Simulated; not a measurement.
# S2Cu2Ca2O2, PBE: a self-consistent calculation at fixed positions

Program: an electronic-structure code (development build), plane waves with its own PAW datasets. The cell is disordered. It was generated, and needn't be a real material.

## Input

Lengths are in Å, energies in eV and positions fractional. Keys for the starting density, mixing and convergence are left out.

```yaml
crystal:
  lattice:
    - [5.6064, 0.416479, 0.148495]
    - [0.445172, 4.727151, 0.108099]
    - [0.6824, 0.290832, 4.667545]
  atoms:
    - { symbol: S, position: [0.180842, 0.203619, 0.519221] }
    - { symbol: S, position: [0.438283, 0.881684, 0.028609] }
    - { symbol: Cu, position: [0.272571, 0.69334, 0.588202] }
    - { symbol: Cu, position: [0.149511, 0.552738, 0.122867] }
    - { symbol: Ca, position: [0.76556, 0.777309, 0.55372] }
    - { symbol: Ca, position: [0.848211, 0.175334, 0.994113] }
    - { symbol: O, position: [0.563747, 0.533132, 0.2599] }
    - { symbol: O, position: [0.824918, 0.273781, 0.48818] }
kpoints:
  mp_grid: { grid: [4, 4, 4], shift: [0.5, 0.5, 0.0] }
magnetization:
  spin_polarized: false
scf:
  occupations: { method: cold, width: 0.0124 }
  lower_state_search: "off"
hamiltonian:
  pseudopotentials: { kind: paw }
  xc: pbe
basis:
  ecutwfc: 420
```

## Result

- Free energy: -19822.5877 eV per cell, -2477.8235 eV per atom (its zero depends on the PAW datasets)
- Energy extrapolated to zero smearing: -19822.5877 eV per cell
- Valence electrons: 82
- k-points at the start of the run: 32
- Spin: not polarised

Electrons near each atom are the smooth valence density's integral over a sphere (radii in Å: S 1.32, Cu 1.40, Ca 1.40, O 0.95). The spheres may overlap, only waves up to 11 Å⁻¹ are summed, and the values aren't ionic charges.

| Atom | Electrons |
|---|---|
| S 1 | 5.37 |
| S 2 | 5.36 |
| Cu 3 | 18.60 |
| Cu 4 | 18.55 |
| Ca 5 | 8.62 |
| Ca 6 | 8.59 |
| O 7 | 5.54 |
| O 8 | 5.59 |

Long-wave Fourier components of the smooth valence density, as its integral over the cell times exp(-iG·r), in electrons:

| h k l | d, Å | Re | Im |
|---|---|---|---|
| 1 0 0 | 5.471 | 8.31 | -15.6 |
| 0 1 0 | 4.670 | -18.8 | 16.6 |
| 0 0 1 | 4.642 | -7.46 | -6.03 |
| 1 0 1 | 3.860 | 4.58 | -1.53 |
| 1 1 0 | 3.857 | 15.0 | 8.04 |
| 0 1 1 | 3.414 | -6.23 | 2.03 |
| 1 -1 0 | 3.310 | -22.4 | 23.6 |
| 1 0 -1 | 3.288 | 5.87 | 2.72 |
| 1 1 1 | 3.254 | -2.70 | 12.4 |
| 0 1 -1 | 3.183 | 2.79 | -22.0 |
| 1 -1 1 | 2.758 | -4.79 | 3.51 |
| 1 1 -1 | 2.744 | -12.2 | 2.09 |
| 2 0 0 | 2.736 | -23.9 | -3.40 |
| 1 -1 -1 | 2.636 | -6.01 | 3.34 |

This state isn't known to be the ground state.
